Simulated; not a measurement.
# Si2Ag2Gd, r2SCAN: a self-consistent calculation at fixed positions

Program: an electronic-structure code (development build), plane waves with its own PAW datasets. The cell is strained, with displaced atoms. It was generated, and needn't be a real material.

## Input

Lengths are in Å, energies in eV and positions fractional. Keys for the starting density, mixing and convergence are left out.

```yaml
crystal:
  lattice:
    - [0.053592, 4.274756, 0.021175]
    - [4.271955, 0.053592, 0.024218]
    - [2.131534, 2.13686, -5.440918]
  atoms:
    - { symbol: Si, position: [0.386007, 0.360085, 0.266234] }
    - { symbol: Si, position: [0.605619, 0.613131, 0.757087] }
    - { symbol: Ag, position: [0.755719, 0.21681, 0.502297] }
    - { symbol: Ag, position: [0.22273, 0.733863, 0.521272] }
    - { symbol: Gd, position: [0.954849, 0.049619, 0.013646] }
kpoints:
  mp_grid: { grid: [5, 5, 4], shift: [0.0, 0.0, 0.5] }
magnetization:
  spin_polarized: false
scf:
  occupations: { method: fermi_dirac }
  lower_state_search: standard
hamiltonian:
  pseudopotentials: { kind: paw }
  xc: r2scan
basis:
  ecutwfc: 500
```

## Result

- Free energy: -25825.5361 eV per cell, -5165.1072 eV per atom (its zero depends on the PAW datasets)
- Energy extrapolated to zero smearing: -25825.4610 eV per cell
- Valence electrons: 64
- k-points at the start of the run: 50
- Spin: not polarised

Electrons near each atom are the smooth valence density's integral over a sphere (radii in Å: Si 1.40, Ag 1.40, Gd 1.40). The spheres may overlap, only waves up to 11 Å⁻¹ are summed, and the values aren't ionic charges.

| Atom | Electrons |
|---|---|
| Si 1 | 3.39 |
| Si 2 | 3.38 |
| Ag 3 | 18.35 |
| Ag 4 | 18.34 |
| Gd 5 | 15.77 |

Long-wave Fourier components of the smooth valence density, as its integral over the cell times exp(-iG·r), in electrons:

| h k l | d, Å | Re | Im |
|---|---|---|---|
| 0 0 1 | 5.463 | -18.4 | 1.19 |
| 1 0 0 | 3.993 | 12.4 | 3.75 |
| 0 1 0 | 3.993 | 11.0 | -3.97 |
| 1 0 1 | 3.967 | 8.83 | 2.67 |
| 0 1 1 | 3.963 | 5.71 | -5.30 |
| 1 1 1 | 3.059 | -12.5 | -4.94 |
| 1 -1 0 | 2.984 | -14.1 | 7.90 |
| 0 1 -1 | 2.787 | 11.0 | -2.00 |
| 1 0 -1 | 2.785 | 6.41 | 3.13 |
| 1 0 2 | 2.759 | 10.6 | 0.98 |
| 0 1 2 | 2.756 | 13.9 | -4.59 |
| 0 0 2 | 2.732 | 30.9 | -4.85 |
| 1 1 0 | 2.687 | 32.2 | 4.87 |
| 1 1 2 | 2.652 | 31.7 | -0.15 |

This state isn't known to be the ground state.
